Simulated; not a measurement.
# RuF6Rb2Cs, r2SCAN: a self-consistent calculation at fixed positions

Program: an electronic-structure code (development build), plane waves with its own PAW datasets. The cell is a known structure type with other elements put in, then strained and with its atoms displaced. It was generated, and needn't be a real material.

## Input

Lengths are in Å, energies in eV and positions fractional. Keys for the starting density, mixing and convergence are left out.

```yaml
crystal:
  lattice:
    - [0.003146, 4.548965, 4.547689]
    - [4.544007, 0.007057, 4.543778]
    - [4.547938, 4.548985, 0.003126]
  atoms:
    - { symbol: Ru, position: [0.998042, 0.007628, 0.000272] }
    - { symbol: F, position: [0.789471, 0.203006, 0.227918] }
    - { symbol: F, position: [0.219558, 0.783427, 0.2158] }
    - { symbol: F, position: [0.227479, 0.77425, 0.783514] }
    - { symbol: F, position: [0.787791, 0.2155, 0.790511] }
    - { symbol: F, position: [0.216204, 0.217028, 0.78487] }
    - { symbol: F, position: [0.773136, 0.785055, 0.221159] }
    - { symbol: Rb, position: [0.235216, 0.248738, 0.251295] }
    - { symbol: Rb, position: [0.743671, 0.746346, 0.750816] }
    - { symbol: Cs, position: [0.505889, 0.48723, 0.491264] }
kpoints:
  mp_grid: { grid: [4, 4, 4], shift: [0.5, 0.0, 0.5] }
magnetization:
  spin_polarized: false
scf:
  occupations: { method: fermi_dirac }
  lower_state_search: "off"
hamiltonian:
  pseudopotentials: { kind: paw }
  xc: r2scan
basis:
  ecutwfc: 500
```

## Result

- Free energy: -22998.3165 eV per cell, -2299.8316 eV per atom (its zero depends on the PAW datasets)
- Energy extrapolated to zero smearing: -22998.1847 eV per cell
- Valence electrons: 85
- k-points at the start of the run: 32
- Spin: not polarised

Electrons near each atom are the smooth valence density's integral over a sphere (radii in Å: Ru 1.40, F 0.96, Rb 1.40, Cs 1.40). The spheres may overlap, only waves up to 11 Å⁻¹ are summed, and the values aren't ionic charges.

| Atom | Electrons |
|---|---|
| Ru 1 | 15.65 |
| F 2 | 6.78 |
| F 3 | 6.75 |
| F 4 | 6.73 |
| F 5 | 6.77 |
| F 6 | 6.77 |
| F 7 | 6.74 |
| Rb 8 | 7.43 |
| Rb 9 | 7.43 |
| Cs 10 | 6.84 |

Long-wave Fourier components of the smooth valence density, as its integral over the cell times exp(-iG·r), in electrons:

| h k l | d, Å | Re | Im |
|---|---|---|---|
| 1 1 1 | 5.253 | 15.0 | -1.21 |
| 0 0 1 | 5.248 | 15.0 | -0.55 |
| 1 0 0 | 5.248 | 15.0 | 0.26 |
| 0 1 0 | 5.242 | 15.4 | -0.84 |
| 1 0 1 | 4.545 | 19.7 | -0.98 |
| 0 1 1 | 4.544 | 19.4 | -0.94 |
| 1 1 0 | 4.544 | 19.4 | -1.54 |
| 1 1 2 | 3.216 | 13.1 | 1.81 |
| 2 1 1 | 3.216 | 12.9 | 0.62 |
| 1 0 -1 | 3.214 | 12.6 | 0.07 |
| 1 2 1 | 3.213 | 12.9 | -0.40 |
| 1 -1 0 | 3.211 | 13.1 | 2.69 |
| 0 1 -1 | 3.211 | 13.1 | 0.70 |
| 2 1 2 | 2.743 | 3.71 | -0.08 |

This state isn't known to be the ground state.
